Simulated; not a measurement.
# Tm2Pt4, r2SCAN +U: a self-consistent calculation at fixed positions

Program: an electronic-structure code (development build), plane waves with its own PAW datasets. The cell is strained, with displaced atoms. It was generated, and needn't be a real material.

## Input

Lengths are in Å, energies in eV and positions fractional. Keys for the starting density, mixing and convergence are left out.

```yaml
crystal:
  lattice:
    - [-0.028461, 3.840653, 3.869996]
    - [3.829236, 0.01888, 3.822655]
    - [3.842746, 3.806823, 0.00537]
  atoms:
    - { symbol: Tm, position: [0.996221, 0.008673, 0.987302] }
    - { symbol: Tm, position: [0.26793, 0.246091, 0.241394] }
    - { symbol: Pt, position: [0.622556, 0.636043, 0.616021] }
    - { symbol: Pt, position: [0.117748, 0.630751, 0.629193] }
    - { symbol: Pt, position: [0.622294, 0.627213, 0.123912] }
    - { symbol: Pt, position: [0.635196, 0.120621, 0.625422] }
kpoints:
  mp_grid: { grid: [4, 4, 4], shift: [0.0, 0.5, 0.0] }
magnetization:
  spin_polarized: false
scf:
  occupations: { method: fermi_dirac, width: 0.0168 }
hamiltonian:
  pseudopotentials: { kind: paw }
  xc: r2scan
  hubbard:
    projectors: all-electron-ortho-atomic
    sites: [{ species: Pt, l: d, u_eff: 2.85 }]
basis:
  ecutwfc: 500
```

## Result

- Free energy: -75992.5581 eV per cell, -12665.4264 eV per atom (its zero depends on the PAW datasets)
- Energy extrapolated to zero smearing: -75992.5322 eV per cell
- Valence electrons: 118
- k-points at the start of the run: 32
- Spin: not polarised

Electrons near each atom are the smooth valence density's integral over a sphere (radii in Å: Tm 1.40, Pt 1.40). The spheres may overlap, only waves up to 11 Å⁻¹ are summed, and the values aren't ionic charges.

| Atom | Electrons |
|---|---|
| Tm 1 | 20.86 |
| Tm 2 | 20.86 |
| Pt 3 | 17.20 |
| Pt 4 | 17.18 |
| Pt 5 | 17.19 |
| Pt 6 | 17.19 |

Eigenvalues of the Hubbard occupation matrices (for one spin):

- Pt 3 5d: 0.88 0.88 0.92 0.94 0.94
- Pt 4 5d: 0.88 0.88 0.92 0.94 0.94
- Pt 5 5d: 0.87 0.88 0.92 0.94 0.94
- Pt 6 5d: 0.87 0.88 0.91 0.94 0.94

Long-wave Fourier components of the smooth valence density, as its integral over the cell times exp(-iG·r), in electrons:

| h k l | d, Å | Re | Im |
|---|---|---|---|
| 1 0 0 | 4.471 | -2.69 | 2.67 |
| 1 1 1 | 4.428 | -1.18 | 0.10 |
| 0 0 1 | 4.419 | -0.55 | 2.62 |
| 0 1 0 | 4.399 | 0.61 | 1.75 |
| 0 1 1 | 3.850 | -1.18 | -0.94 |
| 1 1 0 | 3.843 | -0.25 | 1.02 |
| 1 0 1 | 3.814 | -0.56 | 2.95 |
| 1 0 -1 | 2.735 | 29.5 | -5.15 |
| 2 1 1 | 2.726 | 29.4 | -2.31 |
| 1 -1 0 | 2.715 | 29.4 | 0.37 |
| 1 2 1 | 2.705 | 29.5 | 0.01 |
| 1 1 2 | 2.704 | 29.4 | 0.61 |
| 0 1 -1 | 2.689 | 29.2 | -3.83 |
| 2 1 0 | 2.333 | 26.8 | 25.4 |

This state isn't known to be the ground state.
